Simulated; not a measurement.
# Sr2Cu6P5, a composed functional: a self-consistent calculation at fixed positions

Program: an electronic-structure code (development build), plane waves with its own PAW datasets. The cell is disordered. It was generated, and needn't be a real material.

## Input

Lengths are in Å, energies in eV and positions fractional. Keys for the starting density, mixing and convergence are left out.

```yaml
crystal:
  lattice:
    - [5.854653, 0.821481, -1.317266]
    - [0.186606, 6.51805, 0.556103]
    - [3.667468, 0.118779, 5.258202]
  atoms:
    - { symbol: Sr, position: [0.625073, 0.284838, 0.637211] }
    - { symbol: Sr, position: [0.546323, 0.419314, 0.152289] }
    - { symbol: Cu, position: [0.938762, 0.553993, 0.730666] }
    - { symbol: Cu, position: [0.879806, 0.938925, 0.82575] }
    - { symbol: Cu, position: [0.206109, 0.138097, 0.47136] }
    - { symbol: Cu, position: [0.978895, 0.125125, 0.200907] }
    - { symbol: Cu, position: [0.892181, 0.6952, 0.165868] }
    - { symbol: Cu, position: [0.18604, 0.779425, 0.344438] }
    - { symbol: P, position: [0.461486, 0.682738, 0.808032] }
    - { symbol: P, position: [0.172058, 0.414178, 0.96329] }
    - { symbol: P, position: [0.267526, 0.008244, 0.818092] }
    - { symbol: P, position: [0.662478, 0.881384, 0.501518] }
    - { symbol: P, position: [0.425686, 0.035064, 0.084187] }
kpoints:
  mp_grid: { grid: [3, 3, 3], shift: [0.0, 0.5, 0.0] }
magnetization:
  spin_polarized: false
scf:
  occupations: { method: fermi_dirac }
  lower_state_search: "off"
hamiltonian:
  pseudopotentials: { kind: paw }
  xc: { exchange: { b88: 0.8, rpw86: 0.2 }, correlation: pbe }
basis:
  ecutwfc: 420
```

## Result

- Free energy: -50752.2978 eV per cell, -3904.0229 eV per atom (its zero depends on the PAW datasets)
- Energy extrapolated to zero smearing: -50752.2076 eV per cell
- Valence electrons: 159
- k-points at the start of the run: 14
- Spin: not polarised

Electrons near each atom are the smooth valence density's integral over a sphere (radii in Å: Sr 1.40, Cu 1.40, P 1.39). The spheres may overlap, only waves up to 11 Å⁻¹ are summed, and the values aren't ionic charges.

| Atom | Electrons |
|---|---|
| Sr 1 | 8.27 |
| Sr 2 | 8.21 |
| Cu 3 | 18.34 |
| Cu 4 | 18.41 |
| Cu 5 | 18.51 |
| Cu 6 | 18.57 |
| Cu 7 | 18.47 |
| Cu 8 | 18.39 |
| P 9 | 4.71 |
| P 10 | 4.55 |
| P 11 | 4.80 |
| P 12 | 4.49 |
| P 13 | 4.64 |

Long-wave Fourier components of the smooth valence density, as its integral over the cell times exp(-iG·r), in electrons:

| h k l | d, Å | Re | Im |
|---|---|---|---|
| 0 1 0 | 6.466 | 18.0 | 12.0 |
| 0 0 1 | 5.930 | -1.37 | -10.9 |
| 1 0 0 | 5.574 | 51.1 | 0.07 |
| 1 0 1 | 5.105 | -13.8 | 17.4 |
| 0 1 1 | 4.495 | -4.21 | -0.71 |
| 1 1 0 | 4.481 | 1.00 | 3.95 |
| 1 1 1 | 4.339 | -11.1 | -4.83 |
| 0 1 -1 | 4.256 | -8.79 | 18.4 |
| 1 -1 0 | 4.003 | 19.1 | -28.6 |
| 1 -1 1 | 3.741 | 4.21 | 2.55 |
| 1 0 -1 | 3.473 | 24.0 | 31.0 |
| 0 2 0 | 3.233 | -3.89 | -25.5 |
| 1 0 2 | 3.140 | -6.60 | -23.2 |
| 1 1 -1 | 3.111 | 12.2 | 34.6 |

This state isn't known to be the ground state.
